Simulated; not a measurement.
# CaTiO3, a composed functional: a self-consistent calculation at fixed positions

Program: an electronic-structure code (development build), plane waves with its own PAW datasets. The cell matches entry 1011211 of the Crystallography Open Database, at 0.990 times its volume per atom.

## Input

Lengths are in Å, energies in eV and positions fractional. Keys for the starting density, mixing and convergence are left out.

```yaml
crystal:
  lattice:
    - [3.782218, 0.0, 0.0]
    - [0.0, 3.782218, 0.0]
    - [0.0, 0.0, 3.782218]
  atoms:
    - { symbol: Ca, position: [0.0, 0.0, 0.0], spin: 0.0 }
    - { symbol: Ti, position: [0.5, 0.5, 0.5], spin: 1.0 }
    - { symbol: O, position: [0.5, 0.5, 0.0], spin: 0.0 }
    - { symbol: O, position: [0.0, 0.5, 0.5], spin: 0.0 }
    - { symbol: O, position: [0.5, 0.0, 0.5], spin: 0.0 }
kpoints:
  mp_grid: { grid: [3, 3, 3], shift: [0, 0, 0] }
magnetization:
  spin_polarized: true
scf:
  occupations: { method: fermi_dirac, width: 0.0878 }
hamiltonian:
  pseudopotentials: { kind: paw }
  xc: { exchange: pbe, correlation: pbe, exx: { coeff: 0.331 } }
basis:
  ecutwfc: 420
```

## Result

The hybrid ran on the mesh above. Its free energy and density were then corrected to a 5×5×5 mesh, by adding the change that a PBE run showed between the two meshes.

- Free energy: -6027.8404 eV per cell, -1205.5681 eV per atom (its zero depends on the PAW datasets)
- Valence electrons: 40
- k-points at the start of the run: 4
- Spin: collinear, with every site's spin moment under 0.01 μB

Electrons near each atom are the smooth valence density's integral over a sphere (radii in Å: Ca 1.40, Ti 1.40, O 0.95). The spheres may overlap, only waves up to 11 Å⁻¹ are summed, and the values aren't ionic charges.

| Atom | Electrons |
|---|---|
| Ca 1 | 8.35 |
| Ti 2 | 12.62 |
| O 3 | 5.86 |
| O 4 | 5.86 |
| O 5 | 5.86 |

Long-wave Fourier components of the smooth valence density, as its integral over the cell times exp(-iG·r), in electrons:

| h k l | d, Å | Re | Im |
|---|---|---|---|
| 0 0 1 | 3.782 | -6.82 | 0.00 |
| 0 1 0 | 3.782 | -6.82 | 0.00 |
| 1 0 0 | 3.782 | -6.82 | 0.00 |
| 0 1 1 | 2.674 | 7.26 | 0.00 |
| 0 1 -1 | 2.674 | 7.26 | 0.00 |
| 1 0 1 | 2.674 | 7.26 | 0.00 |
| 1 0 -1 | 2.674 | 7.26 | 0.00 |
| 1 1 0 | 2.674 | 7.26 | 0.00 |
| 1 -1 0 | 2.674 | 7.26 | 0.00 |
| 1 1 1 | 2.184 | 9.13 | 0.00 |
| 1 1 -1 | 2.184 | 9.13 | 0.00 |
| 1 -1 1 | 2.184 | 9.13 | 0.00 |
| 1 -1 -1 | 2.184 | 9.13 | 0.00 |
| 0 0 2 | 1.891 | 16.1 | 0.00 |

This state isn't known to be the ground state.
